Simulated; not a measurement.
# Ca7N4H4, r2SCAN: a self-consistent calculation at fixed positions

Program: an electronic-structure code (development build), plane waves with its own PAW datasets. The cell is a crystal's, with a point defect. It was generated, and needn't be a real material. It carries a charge of -1 e.

## Input

Lengths are in Å, energies in eV and positions fractional. Keys for the starting density, mixing and convergence are left out.

```yaml
crystal:
  lattice:
    - [0.101613, 5.209223, 5.421987]
    - [4.719392, 0.172812, 5.350787]
    - [4.73908, 5.157711, 0.153125]
  atoms:
    - { symbol: Ca, position: [0.262542, 0.191336, 0.2788] }
    - { symbol: Ca, position: [0.207257, 0.747306, 0.774514] }
    - { symbol: Ca, position: [0.253266, 0.235744, 0.790745] }
    - { symbol: Ca, position: [0.764556, 0.251548, 0.256505] }
    - { symbol: Ca, position: [0.768464, 0.75424, 0.765188] }
    - { symbol: Ca, position: [0.265861, 0.799373, 0.220369] }
    - { symbol: Ca, position: [0.749137, 0.784489, 0.223376] }
    - { symbol: "N", position: [0.015204, 0.026648, 0.989448] }
    - { symbol: "N", position: [0.493054, 0.983053, 0.007304] }
    - { symbol: "N", position: [0.038143, 0.980432, 0.493673] }
    - { symbol: "N", position: [0.967028, 0.50815, 0.984161] }
    - { symbol: H, position: [0.507833, 0.502477, 0.498497] }
    - { symbol: H, position: [0.968295, 0.496242, 0.525334] }
    - { symbol: H, position: [0.490732, 0.514772, 0.994554] }
    - { symbol: H, position: [0.500682, 0.006504, 0.470888] }
kpoints:
  mp_grid: { grid: [3, 3, 3], shift: [0.0, 0.5, 0.0] }
magnetization:
  spin_polarized: false
scf:
  occupations: { method: fermi_dirac }
  lower_state_search: "off"
hamiltonian:
  pseudopotentials: { kind: paw }
  xc: r2scan
total_charge: -1
basis:
  ecutwfc: 500
```

## Result

- Free energy: -14356.6607 eV per cell, -957.1107 eV per atom (its zero depends on the PAW datasets)
- Energy extrapolated to zero smearing: -14356.5535 eV per cell
- Valence electrons: 95
- k-points at the start of the run: 14
- Spin: not polarised

Electrons near each atom are the smooth valence density's integral over a sphere (radii in Å: Ca 1.40, N 1.02, H 0.66). The spheres may overlap, only waves up to 11 Å⁻¹ are summed, and the values aren't ionic charges.

| Atom | Electrons |
|---|---|
| Ca 1 | 8.68 |
| Ca 2 | 8.62 |
| Ca 3 | 8.74 |
| Ca 4 | 8.59 |
| Ca 5 | 8.81 |
| Ca 6 | 8.88 |
| Ca 7 | 8.56 |
| N 8 | 4.70 |
| N 9 | 4.88 |
| N 10 | 4.75 |
| N 11 | 4.84 |
| H 12 | 0.64 |
| H 13 | 0.62 |
| H 14 | 0.62 |
| H 15 | 0.68 |

Long-wave Fourier components of the smooth valence density, as the integral over the cell of the density times exp(-iG·r), in electrons:

| h k l | d, Å | Re | Im |
|---|---|---|---|
| 1 1 1 | 5.941 | -15.9 | -9.76 |
| 1 0 0 | 5.775 | 9.77 | -8.49 |
| 0 0 1 | 5.721 | 13.0 | -7.65 |
| 0 1 0 | 5.685 | 15.4 | 8.68 |
| 1 1 0 | 5.306 | -8.32 | -5.36 |
| 1 0 1 | 5.092 | 7.29 | 4.29 |
| 0 1 1 | 4.677 | -7.15 | -3.04 |
| 2 1 1 | 3.755 | 6.44 | 1.48 |
| 0 1 -1 | 3.598 | 6.88 | 8.87 |
| 1 2 1 | 3.536 | -7.90 | -1.36 |
| 1 1 2 | 3.487 | 5.62 | -5.49 |
| 1 0 -1 | 3.481 | -5.68 | -4.03 |
| 1 -1 0 | 3.404 | 5.34 | -6.97 |
| 2 2 1 | 3.208 | 1.55 | -3.51 |

This state isn't known to be the ground state.
